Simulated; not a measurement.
# TaO4BrHg2, PBEsol: a self-consistent calculation at fixed positions

Program: an electronic-structure code (development build), plane waves with its own PAW datasets. The cell is a known structure type with other elements put in, at an estimated volume, with no exact symmetry. It was generated, and needn't be a real material.

## Input

Lengths are in Å, energies in eV and positions fractional. Keys for the starting density, mixing and convergence are left out.

```yaml
crystal:
  lattice:
    - [3.71383173, 0.00023068, -0.00020741]
    - [0.00023068, 3.71593012, 0.00029746]
    - [-0.00048868, 0.00070317, 8.75781801]
  atoms:
    - { symbol: Ta, position: [0.014369, 0.02706, 0.002982] }
    - { symbol: O, position: [0.494293, 0.973779, 0.838284] }
    - { symbol: O, position: [0.006102, 0.489703, 0.858678] }
    - { symbol: O, position: [0.455451, 0.9878, 0.157803] }
    - { symbol: O, position: [0.009847, 0.516874, 0.136734] }
    - { symbol: Br, position: [0.995685, 0.01211, 0.506787] }
    - { symbol: Hg, position: [0.480443, 0.473083, 0.742797] }
    - { symbol: Hg, position: [0.481658, 0.456709, 0.271994] }
kpoints:
  mp_grid: { grid: [5, 5, 2], shift: [0.0, 0.0, 0.5] }
magnetization:
  spin_polarized: false
scf:
  occupations: { method: fermi_dirac }
  lower_state_search: "off"
hamiltonian:
  pseudopotentials: { kind: paw }
  xc: pbesol
basis:
  ecutwfc: 420
```

## Result

- Free energy: -42118.4763 eV per cell, -5264.8095 eV per atom (its zero depends on the PAW datasets)
- Energy extrapolated to zero smearing: -42118.4579 eV per cell
- Valence electrons: 84
- k-points at the start of the run: 25
- Spin: not polarised

Electrons near each atom are the smooth valence density's integral over a sphere (radii in Å: Ta 1.40, O 0.95, Br 1.40, Hg 1.40). The spheres may overlap, only waves up to 11 Å⁻¹ are summed, and the values aren't ionic charges.

| Atom | Electrons |
|---|---|
| Ta 1 | 10.89 |
| O 2 | 5.69 |
| O 3 | 5.71 |
| O 4 | 5.68 |
| O 5 | 5.68 |
| Br 6 | 5.97 |
| Hg 7 | 18.93 |
| Hg 8 | 18.74 |

Long-wave Fourier components of the smooth valence density, as its integral over the cell times exp(-iG·r), in electrons:

| h k l | d, Å | Re | Im |
|---|---|---|---|
| 0 0 1 | 8.758 | 15.6 | 0.40 |
| 0 0 2 | 4.379 | -23.5 | 1.97 |
| 0 1 0 | 3.716 | -16.7 | -6.56 |
| 1 0 0 | 3.714 | -16.7 | -6.09 |
| 0 1 1 | 3.421 | 3.94 | -0.06 |
| 0 1 -1 | 3.421 | 6.10 | 0.89 |
| 1 0 -1 | 3.419 | 8.29 | -1.39 |
| 1 0 1 | 3.419 | 6.38 | -1.80 |
| 0 0 3 | 2.919 | -6.14 | -1.59 |
| 0 1 2 | 2.833 | 30.1 | 0.84 |
| 0 1 -2 | 2.833 | 27.9 | 6.00 |
| 1 0 -2 | 2.833 | 34.5 | 5.56 |
| 1 0 2 | 2.832 | 32.8 | 0.20 |
| 1 1 0 | 2.627 | 12.3 | 4.15 |

This state isn't known to be the ground state.
